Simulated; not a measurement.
# Sm2Pt6, r2SCAN: a self-consistent calculation at fixed positions

Program: an electronic-structure code (development build), plane waves with its own PAW datasets. The cell is a known structure type with other elements put in, at an estimated volume. It was generated, and needn't be a real material.

## Input

Lengths are in Å, energies in eV and positions fractional. Keys for the starting density, mixing and convergence are left out.

```yaml
crystal:
  lattice:
    - [4.17574099, 4.17574099, 0.0]
    - [0.0, 4.17574099, 4.17574099]
    - [4.17574099, 0.0, 4.17574099]
  atoms:
    - { symbol: Sm, position: [0.0, 0.0, 0.0], spin: 5.0 }
    - { symbol: Sm, position: [0.5, 0.5, 0.5], spin: -5.0 }
    - { symbol: Pt, position: [0.0, 0.5, 0.0] }
    - { symbol: Pt, position: [0.5, 0.0, 0.5] }
    - { symbol: Pt, position: [0.0, 0.0, 0.5] }
    - { symbol: Pt, position: [0.5, 0.5, 0.0] }
    - { symbol: Pt, position: [0.0, 0.5, 0.5] }
    - { symbol: Pt, position: [0.5, 0.0, 0.0] }
kpoints:
  mp_grid: { grid: [4, 4, 4], shift: [0.0, 0.0, 0.0] }
magnetization:
  spin_polarized: true
scf:
  occupations: { method: methfessel_paxton, width: 0.1913 }
hamiltonian:
  pseudopotentials: { kind: paw }
  xc: r2scan
basis:
  ecutwfc: 500
```

## Result

- Free energy: -91743.5852 eV per cell, -11467.9482 eV per atom (its zero depends on the PAW datasets)
- Energy extrapolated to zero smearing: -91743.5852 eV per cell
- Valence electrons: 140
- k-points at the start of the run: 36 (the crystal's symmetry wasn't imposed)
- Spin: collinear
- Total spin moment of the cell: about 0.0 μB

Electrons near each atom are the smooth valence density's integral over a sphere (radii in Å: Sm 1.40, Pt 1.40). The spheres may overlap, only waves up to 11 Å⁻¹ are summed, and the values aren't ionic charges. The spin moments are the program's own, from other spheres that don't overlap.

| Atom | Electrons | Spin moment, μB |
|---|---|---|
| Sm 1 | 13.85 | 5.17 |
| Sm 2 | 13.85 | -5.17 |
| Pt 3 | 16.97 | 0.00 |
| Pt 4 | 16.97 | 0.00 |
| Pt 5 | 16.97 | 0.00 |
| Pt 6 | 16.97 | 0.00 |
| Pt 7 | 16.97 | 0.00 |
| Pt 8 | 16.97 | 0.00 |

Long-wave Fourier components of the smooth valence density, as its integral over the cell times exp(-iG·r), in electrons:

| h k l | d, Å | Re | Im |
|---|---|---|---|
| 0 1 1 | 4.176 | -5.05 | 0.00 |
| 1 0 1 | 4.176 | -5.05 | 0.00 |
| 1 1 0 | 4.176 | -5.05 | 0.00 |
| 0 1 -1 | 2.953 | -4.49 | 0.00 |
| 1 0 -1 | 2.953 | -4.47 | 0.00 |
| 1 1 2 | 2.953 | -4.47 | 0.00 |
| 1 2 1 | 2.953 | -4.47 | 0.00 |
| 1 -1 0 | 2.953 | -4.47 | 0.00 |
| 2 1 1 | 2.953 | -4.49 | 0.00 |
| 0 0 2 | 2.411 | 64.4 | 0.00 |
| 0 2 0 | 2.411 | 64.4 | 0.00 |
| 2 0 0 | 2.411 | 64.4 | 0.00 |
| 2 2 2 | 2.411 | 64.4 | 0.00 |
| 0 2 2 | 2.088 | 52.1 | 0.00 |

This state isn't known to be the ground state. An open f shell has many self-consistent states, and a run often ends in a higher one.
